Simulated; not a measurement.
# Cl2O2Mn2, r2SCAN +U: a self-consistent calculation at fixed positions

Program: an electronic-structure code (development build), plane waves with its own PAW datasets. The cell is a known structure type with other elements put in, then strained and with its atoms displaced. It was generated, and needn't be a real material.

## Input

Lengths are in Å, energies in eV and positions fractional. Keys for the starting density, mixing and convergence are left out.

```yaml
crystal:
  lattice:
    - [3.624723, 0.001717, -0.033082]
    - [0.001717, 3.569262, -0.012179]
    - [-0.056074, -0.020643, 6.070779]
  atoms:
    - { symbol: Cl, position: [0.0001, 0.509252, 0.62811] }
    - { symbol: Cl, position: [0.497638, 0.001575, 0.361953] }
    - { symbol: O, position: [0.996812, 0.995958, 0.995072] }
    - { symbol: O, position: [0.512753, 0.489415, 0.001704] }
    - { symbol: Mn, position: [0.99138, 0.501028, 0.187347] }
    - { symbol: Mn, position: [0.479443, 0.002531, 0.808003] }
kpoints:
  mp_grid: { grid: [5, 5, 3], shift: [0.5, 0.5, 0.5] }
magnetization:
  spin_polarized: true
scf:
  occupations: { method: fermi_dirac, width: 0.0419 }
hamiltonian:
  pseudopotentials: { kind: paw }
  xc: r2scan
  hubbard:
    projectors: all-electron-ortho-atomic
    sites: [{ species: Mn, l: d, u_eff: 5.42 }]
basis:
  ecutwfc: 500
```

## Result

- Free energy: -11111.7358 eV per cell, -1851.9560 eV per atom (its zero depends on the PAW datasets)
- Energy extrapolated to zero smearing: -11111.7293 eV per cell
- Valence electrons: 56
- k-points at the start of the run: 38
- Spin: collinear
- Total spin moment of the cell: about 8.0 μB

Electrons near each atom are the smooth valence density's integral over a sphere (radii in Å: Cl 1.28, O 0.95, Mn 1.40). The spheres may overlap, only waves up to 11 Å⁻¹ are summed, and the values aren't ionic charges. The spin moments are the program's own, from other spheres that don't overlap.

| Atom | Electrons | Spin moment, μB |
|---|---|---|
| Cl 1 | 6.32 | -0.08 |
| Cl 2 | 6.32 | -0.09 |
| O 3 | 5.60 | -0.60 |
| O 4 | 5.61 | -0.60 |
| Mn 5 | 14.05 | 4.07 |
| Mn 6 | 14.02 | 4.12 |

Long-wave Fourier components of the smooth valence density, as its integral over the cell times exp(-iG·r), in electrons:

| h k l | d, Å | Re | Im |
|---|---|---|---|
| 0 0 1 | 6.070 | 13.1 | 0.01 |
| 1 0 0 | 3.624 | 0.09 | -0.42 |
| 0 1 0 | 3.569 | 0.02 | -0.10 |
| 1 0 -1 | 3.137 | -1.60 | 13.9 |
| 1 0 1 | 3.087 | 1.88 | -13.3 |
| 0 1 -1 | 3.086 | -0.14 | -14.4 |
| 0 1 1 | 3.068 | -0.08 | 13.7 |
| 0 0 2 | 3.035 | -6.69 | -0.30 |
| 1 1 0 | 2.544 | -15.9 | -1.22 |
| 1 -1 0 | 2.542 | -15.8 | -2.72 |
| 1 1 -1 | 2.361 | 3.49 | -0.61 |
| 1 -1 -1 | 2.351 | 3.13 | -1.24 |
| 1 0 -2 | 2.348 | -0.50 | 17.0 |
| 1 -1 1 | 2.338 | 4.55 | -0.94 |

This state isn't known to be the ground state.
